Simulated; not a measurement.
# SbI2, a composed functional: a self-consistent calculation at fixed positions

Program: an electronic-structure code (development build), plane waves with its own PAW datasets. The cell is a known structure type with other elements put in, at an estimated volume. It was generated, and needn't be a real material.

## Input

Lengths are in Å, energies in eV and positions fractional. Keys for the starting density, mixing and convergence are left out.

```yaml
crystal:
  lattice:
    - [4.260056, 0.0, 0.0]
    - [-2.130028, 3.689317, 0.0]
    - [0.0, 0.0, 7.037703]
  atoms:
    - { symbol: Sb, position: [0.0, 0.0, 0.0] }
    - { symbol: I, position: [0.3333, 0.6667, 0.75763] }
    - { symbol: I, position: [0.6667, 0.3333, 0.24237] }
kpoints:
  mp_grid: { grid: [5, 5, 3], shift: [0.0, 0.0, 0.5] }
magnetization:
  spin_polarized: false
scf:
  occupations: { method: fermi_dirac }
  lower_state_search: "off"
hamiltonian:
  pseudopotentials: { kind: paw }
  xc: { exchange: { pbe: 0.13, b88: 0.87 }, correlation: pbe }
basis:
  ecutwfc: 420
```

## Result

- Free energy: -21565.9229 eV per cell, -7188.6410 eV per atom (its zero depends on the PAW datasets)
- Energy extrapolated to zero smearing: -21565.8853 eV per cell
- Valence electrons: 49
- k-points at the start of the run: 24
- Spin: not polarised

Electrons near each atom are the smooth valence density's integral over a sphere (radii in Å: Sb 1.40, I 1.40). The spheres may overlap, only waves up to 11 Å⁻¹ are summed, and the values aren't ionic charges.

| Atom | Electrons |
|---|---|
| Sb 1 | 13.01 |
| I 2 | 15.08 |
| I 3 | 15.08 |

Long-wave Fourier components of the smooth valence density, as its integral over the cell times exp(-iG·r), in electrons:

| h k l | d, Å | Re | Im |
|---|---|---|---|
| 0 0 1 | 7.038 | 14.7 | 0.00 |
| 0 1 0 | 3.689 | -1.54 | 0.00 |
| 1 0 0 | 3.689 | -1.54 | 0.00 |
| 1 -1 0 | 3.689 | -1.55 | 0.00 |
| 0 0 2 | 3.519 | -12.8 | 0.00 |
| 0 1 1 | 3.268 | -9.82 | 0.00 |
| 0 1 -1 | 3.268 | 27.6 | 0.00 |
| 1 0 1 | 3.268 | 27.6 | 0.00 |
| 1 0 -1 | 3.268 | -9.82 | 0.00 |
| 1 -1 1 | 3.268 | -9.82 | 0.00 |
| 1 -1 -1 | 3.268 | 27.6 | 0.00 |
| 0 1 2 | 2.546 | 14.7 | 0.00 |
| 0 1 -2 | 2.546 | 17.7 | 0.00 |
| 1 0 2 | 2.546 | 17.7 | 0.00 |

This state isn't known to be the ground state.
